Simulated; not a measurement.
# Au2F12Ca, PBE: a self-consistent calculation at fixed positions

Program: an electronic-structure code (development build), plane waves with its own PAW datasets. The cell is disordered. It was generated, and needn't be a real material.

## Input

Lengths are in Å, energies in eV and positions fractional. Keys for the starting density, mixing and convergence are left out.

```yaml
crystal:
  lattice:
    - [5.645193, -0.964949, -1.441342]
    - [1.787483, 5.87633, 3.147829]
    - [0.562895, -0.216539, 6.317484]
  atoms:
    - { symbol: Au, position: [0.742807, 0.417347, 0.521463] }
    - { symbol: Au, position: [0.656905, 0.979085, 0.452837] }
    - { symbol: F, position: [0.556893, 0.79414, 0.163969] }
    - { symbol: F, position: [0.46493, 0.539402, 0.784931] }
    - { symbol: F, position: [0.28658, 0.147523, 0.686283] }
    - { symbol: F, position: [0.43808, 0.1561, 0.996312] }
    - { symbol: F, position: [0.222793, 0.949733, 0.516573] }
    - { symbol: F, position: [0.270109, 0.908336, 0.225578] }
    - { symbol: F, position: [0.432028, 0.808809, 0.839369] }
    - { symbol: F, position: [0.30548, 0.574115, 0.417466] }
    - { symbol: Ca, position: [0.035529, 0.354896, 0.091167] }
    - { symbol: F, position: [0.066985, 0.674968, 0.557511] }
    - { symbol: F, position: [0.764743, 0.872206, 0.914321] }
    - { symbol: F, position: [0.04895, 0.829409, 0.79249] }
    - { symbol: F, position: [0.927254, 0.886489, 0.210454] }
kpoints:
  mp_grid: { grid: [3, 3, 3], shift: [0.0, 0.0, 0.5] }
magnetization:
  spin_polarized: false
scf:
  occupations: { method: fermi_dirac }
  lower_state_search: "off"
hamiltonian:
  pseudopotentials: { kind: paw }
  xc: pbe
basis:
  ecutwfc: 420
```

## Result

- Free energy: -37781.8651 eV per cell, -2518.7910 eV per atom (its zero depends on the PAW datasets)
- Energy extrapolated to zero smearing: -37781.5468 eV per cell
- Valence electrons: 132
- k-points at the start of the run: 14
- Spin: not polarised

Electrons near each atom are the smooth valence density's integral over a sphere (radii in Å: Au 1.40, F 0.96, Ca 1.40). The spheres may overlap, only waves up to 11 Å⁻¹ are summed, and the values aren't ionic charges.

| Atom | Electrons |
|---|---|
| Au 1 | 17.38 |
| Au 2 | 17.31 |
| F 3 | 6.43 |
| F 4 | 6.44 |
| F 5 | 6.41 |
| F 6 | 6.45 |
| F 7 | 6.44 |
| F 8 | 6.40 |
| F 9 | 6.38 |
| F 10 | 6.43 |
| Ca 11 | 8.04 |
| F 12 | 6.45 |
| F 13 | 6.41 |
| F 14 | 6.44 |
| F 15 | 6.45 |

Long-wave Fourier components of the smooth valence density, as its integral over the cell times exp(-iG·r), in electrons:

| h k l | d, Å | Re | Im |
|---|---|---|---|
| 0 1 0 | 6.154 | 18.2 | 20.3 |
| 1 0 0 | 5.820 | -11.5 | 3.11 |
| 0 0 1 | 5.592 | -21.2 | 2.46 |
| 0 1 1 | 5.584 | 6.98 | -7.02 |
| 1 0 -1 | 4.424 | -5.31 | -6.41 |
| 1 1 0 | 4.394 | -2.31 | -1.81 |
| 1 -1 -1 | 4.251 | 2.87 | 4.46 |
| 1 -1 0 | 4.080 | -9.64 | -3.59 |
| 1 1 1 | 3.839 | -13.6 | 4.11 |
| 1 0 1 | 3.729 | 5.33 | -12.7 |
| 0 1 -1 | 3.436 | 4.79 | 8.53 |
| 0 2 1 | 3.430 | -17.9 | -2.67 |
| 1 1 -1 | 3.167 | -11.9 | -6.40 |
| 0 1 2 | 3.136 | -17.2 | -9.22 |

This state isn't known to be the ground state.
